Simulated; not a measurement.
# Pt4Y4Sn4, a composed functional: a self-consistent calculation at fixed positions

Program: an electronic-structure code (development build), plane waves with its own PAW datasets. The cell is a known structure type with other elements put in, then strained and with its atoms displaced. It was generated, and needn't be a real material.

## Input

Lengths are in Å, energies in eV and positions fractional. Keys for the starting density, mixing and convergence are left out.

```yaml
crystal:
  lattice:
    - [7.371215, -0.013711, 0.039826]
    - [-0.008453, 4.528324, -0.022398]
    - [0.042408, -0.038685, 7.828126]
  atoms:
    - { symbol: Pt, position: [0.694284, 0.179494, 0.597814] }
    - { symbol: Pt, position: [0.788569, 0.736371, 0.074205] }
    - { symbol: Pt, position: [0.160347, 0.262445, 0.909632] }
    - { symbol: Pt, position: [0.291034, 0.788564, 0.407631] }
    - { symbol: "Y", position: [0.477654, 0.206943, 0.197435] }
    - { symbol: "Y", position: [0.007381, 0.697106, 0.726411] }
    - { symbol: "Y", position: [0.004693, 0.301379, 0.281341] }
    - { symbol: "Y", position: [0.541652, 0.75503, 0.796141] }
    - { symbol: Sn, position: [0.813444, 0.257497, 0.930222] }
    - { symbol: Sn, position: [0.658219, 0.78465, 0.427265] }
    - { symbol: Sn, position: [0.312665, 0.228845, 0.603095] }
    - { symbol: Sn, position: [0.142946, 0.695413, 0.099126] }
kpoints:
  mp_grid: { grid: [3, 4, 3], shift: [0.5, 0.5, 0.0] }
magnetization:
  spin_polarized: false
scf:
  occupations: { method: fermi_dirac }
  lower_state_search: "off"
hamiltonian:
  pseudopotentials: { kind: paw }
  xc: { exchange: { pbe: 0.53, b88: 0.47 }, correlation: lyp }
basis:
  ecutwfc: 420
```

## Result

- Free energy: -89652.4173 eV per cell, -7471.0348 eV per atom (its zero depends on the PAW datasets)
- Energy extrapolated to zero smearing: -89652.3225 eV per cell
- Valence electrons: 172
- k-points at the start of the run: 18
- Spin: not polarised

Electrons near each atom are the smooth valence density's integral over a sphere (radii in Å: Pt 1.40, Y 1.40, Sn 1.40). The spheres may overlap, only waves up to 11 Å⁻¹ are summed, and the values aren't ionic charges.

| Atom | Electrons |
|---|---|
| Pt 1 | 17.34 |
| Pt 2 | 17.29 |
| Pt 3 | 17.31 |
| Pt 4 | 17.16 |
| Y 5 | 8.86 |
| Y 6 | 8.97 |
| Y 7 | 9.04 |
| Y 8 | 8.99 |
| Sn 9 | 12.79 |
| Sn 10 | 12.77 |
| Sn 11 | 12.54 |
| Sn 12 | 12.79 |

Long-wave Fourier components of the smooth valence density, as its integral over the cell times exp(-iG·r), in electrons:

| h k l | d, Å | Re | Im |
|---|---|---|---|
| 0 0 1 | 7.827 | 4.24 | 2.18 |
| 1 0 0 | 7.371 | 4.38 | 2.70 |
| 1 0 1 | 5.395 | 24.1 | 5.29 |
| 1 0 -1 | 5.338 | 33.8 | 5.64 |
| 0 1 0 | 4.528 | 4.26 | 0.49 |
| 0 1 -1 | 3.936 | -35.8 | -3.93 |
| 0 0 2 | 3.914 | 17.6 | -2.22 |
| 0 1 1 | 3.903 | 7.70 | -0.89 |
| 1 -1 0 | 3.865 | -10.2 | 7.53 |
| 1 1 0 | 3.852 | -17.4 | 2.04 |
| 2 0 0 | 3.685 | -32.7 | -14.6 |
| 1 -1 1 | 3.485 | 9.04 | 4.02 |
| 1 0 2 | 3.472 | 12.0 | 9.68 |
| 1 1 -1 | 3.460 | -9.03 | -0.01 |

This state isn't known to be the ground state.
